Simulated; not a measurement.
# Sc2Ce2Ge2, a composed functional: a self-consistent calculation at fixed positions

Program: an electronic-structure code (development build), plane waves with its own PAW datasets. The cell is a known structure type with other elements put in, at an estimated volume. It was generated, and needn't be a real material.

## Input

Lengths are in Å, energies in eV and positions fractional. Keys for the starting density, mixing and convergence are left out.

```yaml
crystal:
  lattice:
    - [0.0, 4.330803, 0.0]
    - [4.330803, 0.0, 0.0]
    - [2.165401, 2.165401, -7.95577]
  atoms:
    - { symbol: Sc, position: [0.5, 0.0, 0.0] }
    - { symbol: Sc, position: [0.0, 0.5, 0.0] }
    - { symbol: Ce, position: [0.326, 0.326, 0.348] }
    - { symbol: Ce, position: [0.674, 0.674, 0.652] }
    - { symbol: Ge, position: [0.124, 0.124, 0.752] }
    - { symbol: Ge, position: [0.876, 0.876, 0.248] }
kpoints:
  mp_grid: { grid: [3, 3, 1], shift: [0, 0, 0] }
magnetization:
  spin_polarized: false
scf:
  occupations: { method: fermi_dirac }
hamiltonian:
  pseudopotentials: { kind: paw }
  xc:
    exchange: hjs_pbesol
    correlation: pbesol
    exx: { coeff: 0.18, omega: 0.19 }
basis:
  ecutwfc: 420
```

## Result

The hybrid ran on the mesh above. Its free energy and density were then corrected to a 4×4×3 mesh, by adding the change that a PBEsol run showed between the two meshes.

- Free energy: -25770.5312 eV per cell, -4295.0885 eV per atom (its zero depends on the PAW datasets)
- Valence electrons: 74
- k-points at the start of the run: 4
- Spin: not polarised

Electrons near each atom are the smooth valence density's integral over a sphere (radii in Å: Sc 1.40, Ce 1.40, Ge 1.40). The spheres may overlap, only waves up to 11 Å⁻¹ are summed, and the values aren't ionic charges.

| Atom | Electrons |
|---|---|
| Sc 1 | 9.48 |
| Sc 2 | 9.48 |
| Ce 3 | 9.22 |
| Ce 4 | 9.22 |
| Ge 5 | 13.02 |
| Ge 6 | 13.02 |

Long-wave Fourier components of the smooth valence density, as its integral over the cell times exp(-iG·r), in electrons:

| h k l | d, Å | Re | Im |
|---|---|---|---|
| 0 0 1 | 7.956 | 8.41 | 0.00 |
| 0 1 0 | 4.179 | 9.75 | 0.00 |
| 0 1 1 | 4.179 | 9.75 | 0.00 |
| 1 0 0 | 4.179 | 9.75 | 0.00 |
| 1 0 1 | 4.179 | 9.75 | 0.00 |
| 0 0 2 | 3.978 | -11.4 | 0.00 |
| 0 1 -1 | 3.355 | -3.90 | 0.00 |
| 1 0 -1 | 3.355 | -3.90 | 0.00 |
| 0 1 2 | 3.355 | -3.91 | 0.00 |
| 1 0 2 | 3.355 | -3.91 | 0.00 |
| 1 1 1 | 3.062 | 16.2 | 0.00 |
| 1 -1 0 | 3.062 | 16.2 | 0.00 |
| 1 1 0 | 2.858 | -16.3 | 0.00 |
| 1 1 2 | 2.858 | -16.3 | 0.00 |

This state isn't known to be the ground state.
